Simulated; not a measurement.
# Cl4Zn4, PBEsol: a self-consistent calculation at fixed positions

Program: an electronic-structure code (development build), plane waves with its own PAW datasets. The cell is a known structure type with other elements put in, then strained and with its atoms displaced. It was generated, and needn't be a real material.

## Input

Lengths are in Å, energies in eV and positions fractional. Keys for the starting density, mixing and convergence are left out.

```yaml
crystal:
  lattice:
    - [4.071712, 0.013465, 0.007681]
    - [0.013465, 4.110906, -0.053578]
    - [0.021716, -0.15148, 11.451603]
  atoms:
    - { symbol: Cl, position: [0.239709, 0.314878, 0.157333] }
    - { symbol: Cl, position: [0.251183, 0.221716, 0.667334] }
    - { symbol: Cl, position: [0.733134, 0.753977, 0.345624] }
    - { symbol: Cl, position: [0.760569, 0.790692, 0.828609] }
    - { symbol: Zn, position: [0.000854, 0.05199, 0.005049] }
    - { symbol: Zn, position: [0.526166, 0.929901, 0.478359] }
    - { symbol: Zn, position: [0.459304, 0.48996, 0.993634] }
    - { symbol: Zn, position: [0.976675, 0.48707, 0.507885] }
kpoints:
  mp_grid: { grid: [5, 5, 2], shift: [0.5, 0.0, 0.0] }
magnetization:
  spin_polarized: false
scf:
  occupations: { method: fermi_dirac }
  lower_state_search: "off"
hamiltonian:
  pseudopotentials: { kind: paw }
  xc: pbesol
basis:
  ecutwfc: 420
```

## Result

- Free energy: -17365.8856 eV per cell, -2170.7357 eV per atom (its zero depends on the PAW datasets)
- Energy extrapolated to zero smearing: -17365.8124 eV per cell
- Valence electrons: 76
- k-points at the start of the run: 26
- Spin: not polarised

Electrons near each atom are the smooth valence density's integral over a sphere (radii in Å: Cl 1.28, Zn 1.40). The spheres may overlap, only waves up to 11 Å⁻¹ are summed, and the values aren't ionic charges.

| Atom | Electrons |
|---|---|
| Cl 1 | 6.26 |
| Cl 2 | 6.10 |
| Cl 3 | 6.51 |
| Cl 4 | 6.10 |
| Zn 5 | 11.12 |
| Zn 6 | 11.68 |
| Zn 7 | 11.13 |
| Zn 8 | 11.08 |

Long-wave Fourier components of the smooth valence density, as its integral over the cell times exp(-iG·r), in electrons:

| h k l | d, Å | Re | Im |
|---|---|---|---|
| 0 0 1 | 11.449 | -0.13 | -0.21 |
| 0 0 2 | 5.724 | 31.3 | 1.89 |
| 0 1 0 | 4.110 | -1.14 | -0.11 |
| 1 0 0 | 4.072 | 0.43 | 0.45 |
| 0 1 -1 | 3.901 | -1.19 | -8.35 |
| 1 0 1 | 3.841 | 0.88 | -4.49 |
| 0 1 1 | 3.836 | 0.35 | -6.52 |
| 1 0 -1 | 3.832 | 0.65 | -7.40 |
| 0 0 3 | 3.816 | 0.72 | -4.36 |
| 0 1 -2 | 3.381 | 13.3 | -4.24 |
| 1 0 2 | 3.324 | -13.7 | -4.44 |
| 1 0 -2 | 3.312 | 14.8 | 5.20 |
| 0 1 2 | 3.298 | -16.8 | 2.93 |
| 1 1 0 | 2.902 | -13.1 | -2.84 |

This state isn't known to be the ground state.
